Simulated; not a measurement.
# Pd3Ce, r2SCAN: a self-consistent calculation at fixed positions

Program: an electronic-structure code (development build), plane waves with its own PAW datasets. The cell is a known structure type with other elements put in, then strained and with its atoms displaced. It was generated, and needn't be a real material.

## Input

Lengths are in Å, energies in eV and positions fractional. Keys for the starting density, mixing and convergence are left out.

```yaml
crystal:
  lattice:
    - [4.37588, -0.075139, -0.069256]
    - [-0.075139, 4.2053, 0.039129]
    - [-0.069256, 0.039129, 4.208598]
  atoms:
    - { symbol: Pd, position: [0.001155, 0.523084, 0.501337] }
    - { symbol: Pd, position: [0.50605, 0.998077, 0.515996] }
    - { symbol: Pd, position: [0.514867, 0.534164, 0.057037] }
    - { symbol: Ce, position: [0.997336, 0.969802, 0.02843] }
kpoints:
  mp_grid: { grid: [4, 4, 4], shift: [0.0, 0.0, 0.5] }
magnetization:
  spin_polarized: false
scf:
  occupations: { method: fermi_dirac }
  lower_state_search: standard
hamiltonian:
  pseudopotentials: { kind: paw }
  xc: r2scan
basis:
  ecutwfc: 500
```

## Result

- Free energy: -27549.7567 eV per cell, -6887.4392 eV per atom (its zero depends on the PAW datasets)
- Energy extrapolated to zero smearing: -27549.6739 eV per cell
- Valence electrons: 66
- k-points at the start of the run: 32
- Spin: not polarised

Electrons near each atom are the smooth valence density's integral over a sphere (radii in Å: Pd 1.40, Ce 1.40). The spheres may overlap, only waves up to 11 Å⁻¹ are summed, and the values aren't ionic charges.

| Atom | Electrons |
|---|---|
| Pd 1 | 17.29 |
| Pd 2 | 17.25 |
| Pd 3 | 17.29 |
| Ce 4 | 9.39 |

Long-wave Fourier components of the smooth valence density, as its integral over the cell times exp(-iG·r), in electrons:

| h k l | d, Å | Re | Im |
|---|---|---|---|
| 1 0 0 | 4.372 | -7.21 | 1.94 |
| 0 0 1 | 4.207 | -8.24 | -4.73 |
| 0 1 0 | 4.203 | -6.93 | 6.67 |
| 1 -1 0 | 3.084 | -7.22 | -0.44 |
| 1 0 -1 | 3.081 | -6.89 | -1.42 |
| 0 1 1 | 3.000 | -5.37 | 5.64 |
| 1 0 1 | 2.984 | -6.15 | 2.91 |
| 1 1 0 | 2.979 | -7.65 | -0.52 |
| 0 1 -1 | 2.947 | -7.35 | -2.89 |
| 1 -1 -1 | 2.530 | 31.9 | 6.57 |
| 1 -1 1 | 2.446 | 31.1 | -3.43 |
| 1 1 -1 | 2.442 | 31.3 | 0.86 |
| 1 1 1 | 2.421 | 29.1 | -8.52 |
| 2 0 0 | 2.186 | 27.1 | -2.26 |

This state isn't known to be the ground state.
